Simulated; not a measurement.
# Na2S, a composed functional: a self-consistent calculation at fixed positions

Program: an electronic-structure code (development build), plane waves with its own PAW datasets. The cell is a crystal's, with a point defect. It was generated, and needn't be a real material.

## Input

Lengths are in Å, energies in eV and positions fractional. Keys for the starting density, mixing and convergence are left out.

```yaml
crystal:
  lattice:
    - [0.004352, 3.345869, 3.476062]
    - [3.318797, 0.017191, 3.463223]
    - [3.36701, 3.381244, -0.031023]
  atoms:
    - { symbol: Na, position: [0.274309, 0.262027, 0.236094] }
    - { symbol: Na, position: [0.755823, 0.711811, 0.760381] }
    - { symbol: S, position: [0.00485, 0.97074, 0.044126] }
kpoints:
  mp_grid: { grid: [5, 5, 5], shift: [0.5, 0.0, 0.5] }
magnetization:
  spin_polarized: false
scf:
  occupations: { method: fermi_dirac }
  lower_state_search: "off"
hamiltonian:
  pseudopotentials: { kind: paw }
  xc: { exchange: { rpbe: 0.15, b88: 0.85 }, correlation: pbesol }
basis:
  ecutwfc: 420
```

## Result

- Free energy: -3892.1532 eV per cell, -1297.3844 eV per atom (its zero depends on the PAW datasets)
- Energy extrapolated to zero smearing: -3892.1532 eV per cell
- Valence electrons: 24
- k-points at the start of the run: 63
- Spin: not polarised

Electrons near each atom are the smooth valence density's integral over a sphere (radii in Å: Na 1.40, S 1.32). The spheres may overlap, only waves up to 11 Å⁻¹ are summed, and the values aren't ionic charges.

| Atom | Electrons |
|---|---|
| Na 1 | 8.25 |
| Na 2 | 8.24 |
| S 3 | 5.27 |

Long-wave Fourier components of the smooth valence density, as its integral over the cell times exp(-iG·r), in electrons:

| h k l | d, Å | Re | Im |
|---|---|---|---|
| 0 0 1 | 3.961 | 4.97 | -1.10 |
| 1 1 1 | 3.914 | 5.94 | -0.49 |
| 1 0 0 | 3.905 | 3.11 | -0.04 |
| 0 1 0 | 3.886 | 1.59 | 0.54 |
| 1 1 0 | 3.485 | -10.4 | 0.70 |
| 1 0 1 | 3.355 | -10.8 | 0.18 |
| 0 1 1 | 3.340 | -10.6 | -1.59 |
| 1 0 -1 | 2.427 | 13.4 | -0.88 |
| 0 1 -1 | 2.423 | 13.1 | 1.52 |
| 2 1 1 | 2.411 | 13.3 | -1.37 |
| 1 2 1 | 2.396 | 12.9 | 1.02 |
| 1 1 2 | 2.386 | 13.3 | -0.47 |
| 1 -1 0 | 2.349 | 13.0 | -2.38 |
| 1 1 -1 | 2.099 | -2.39 | 0.45 |

This state isn't known to be the ground state.
